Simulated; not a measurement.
# B8Co12Y4, r2SCAN: a self-consistent calculation at fixed positions

Program: an electronic-structure code (development build), plane waves with its own PAW datasets. The cell is strained, with displaced atoms. It was generated, and needn't be a real material.

## Input

Lengths are in Å, energies in eV and positions fractional. Keys for the starting density, mixing and convergence are left out.

```yaml
crystal:
  lattice:
    - [2.564906, 4.31296, -6.026443]
    - [-2.523827, 4.354967, 3.060459]
    - [5.174818, 0.062192, 3.076596]
  atoms:
    - { symbol: B, position: [0.003957, 0.666853, 0.338107] }
    - { symbol: B, position: [0.511096, 0.156508, 0.803267] }
    - { symbol: B, position: [0.256741, 0.41447, 0.089353] }
    - { symbol: B, position: [0.735409, 0.92597, 0.579603] }
    - { symbol: B, position: [0.228501, 0.083196, 0.401094] }
    - { symbol: B, position: [0.756769, 0.570665, 0.9485] }
    - { symbol: B, position: [0.493948, 0.811866, 0.160426] }
    - { symbol: B, position: [0.998689, 0.320679, 0.686694] }
    - { symbol: Co, position: [0.237054, 0.733564, 0.241033] }
    - { symbol: Co, position: [0.997296, 0.002027, 0.495094] }
    - { symbol: Co, position: [0.760376, 0.241252, 0.756032] }
    - { symbol: Co, position: [0.497546, 0.495302, 0.022185] }
    - { symbol: Co, position: [0.125392, 0.364146, 0.367614] }
    - { symbol: Co, position: [0.647336, 0.879764, 0.879986] }
    - { symbol: Co, position: [0.391624, 0.131665, 0.126277] }
    - { symbol: Co, position: [0.853773, 0.658025, 0.621003] }
    - { symbol: Co, position: [0.995478, 0.501899, 0.004724] }
    - { symbol: Co, position: [0.518595, 0.990601, 0.542273] }
    - { symbol: Co, position: [0.249687, 0.270168, 0.722328] }
    - { symbol: Co, position: [0.736762, 0.757419, 0.219992] }
    - { symbol: "Y", position: [0.01113, 0.993563, 0.001422] }
    - { symbol: "Y", position: [0.489794, 0.478054, 0.480209] }
    - { symbol: "Y", position: [0.246982, 0.753568, 0.765516] }
    - { symbol: "Y", position: [0.755523, 0.275591, 0.252767] }
kpoints:
  mp_grid: { grid: [3, 3, 3], shift: [0.0, 0.0, 0.0] }
magnetization:
  spin_polarized: false
scf:
  occupations: { method: fermi_dirac }
  lower_state_search: "off"
hamiltonian:
  pseudopotentials: { kind: paw }
  xc: r2scan
basis:
  ecutwfc: 500
```

## Result

- Free energy: -78275.5620 eV per cell, -3261.4818 eV per atom (its zero depends on the PAW datasets)
- Energy extrapolated to zero smearing: -78275.3306 eV per cell
- Valence electrons: 272
- k-points at the start of the run: 14
- Spin: not polarised

Electrons near each atom are the smooth valence density's integral over a sphere (radii in Å: B 1.15, Co 1.39, Y 1.40). The spheres may overlap, only waves up to 11 Å⁻¹ are summed, and the values aren't ionic charges.

| Atom | Electrons |
|---|---|
| B 1 | 2.93 |
| B 2 | 3.19 |
| B 3 | 2.99 |
| B 4 | 3.36 |
| B 5 | 2.99 |
| B 6 | 3.11 |
| B 7 | 2.97 |
| B 8 | 2.94 |
| Co 9 | 17.33 |
| Co 10 | 17.36 |
| Co 11 | 17.50 |
| Co 12 | 17.42 |
| Co 13 | 17.41 |
| Co 14 | 17.34 |
| Co 15 | 17.07 |
| Co 16 | 17.11 |
| Co 17 | 17.37 |
| Co 18 | 17.57 |
| Co 19 | 17.19 |
| Co 20 | 17.45 |
| Y 21 | 9.00 |
| Y 22 | 9.03 |
| Y 23 | 8.96 |
| Y 24 | 9.02 |

Long-wave Fourier components of the smooth valence density, as its integral over the cell times exp(-iG·r), in electrons:

| h k l | d, Å | Re | Im |
|---|---|---|---|
| 1 0 0 | 7.716 | 0.73 | 5.25 |
| 0 0 1 | 5.950 | 3.51 | -1.78 |
| 0 1 0 | 5.803 | -0.01 | 0.08 |
| 1 0 -1 | 5.012 | 3.46 | 3.82 |
| 1 -1 0 | 4.997 | 6.82 | 6.79 |
| 1 0 1 | 4.460 | -37.9 | 2.52 |
| 0 1 -1 | 4.405 | -36.5 | -5.15 |
| 1 1 0 | 4.346 | -36.2 | 9.33 |
| 0 1 1 | 3.942 | -4.15 | 15.1 |
| 1 -1 1 | 3.860 | -9.17 | -6.51 |
| 2 0 0 | 3.858 | -4.72 | -5.24 |
| 1 -1 -1 | 3.794 | -2.77 | -0.01 |
| 1 1 -1 | 3.792 | 3.72 | 5.21 |
| 2 -1 0 | 3.451 | -0.86 | 2.26 |

This state isn't known to be the ground state.
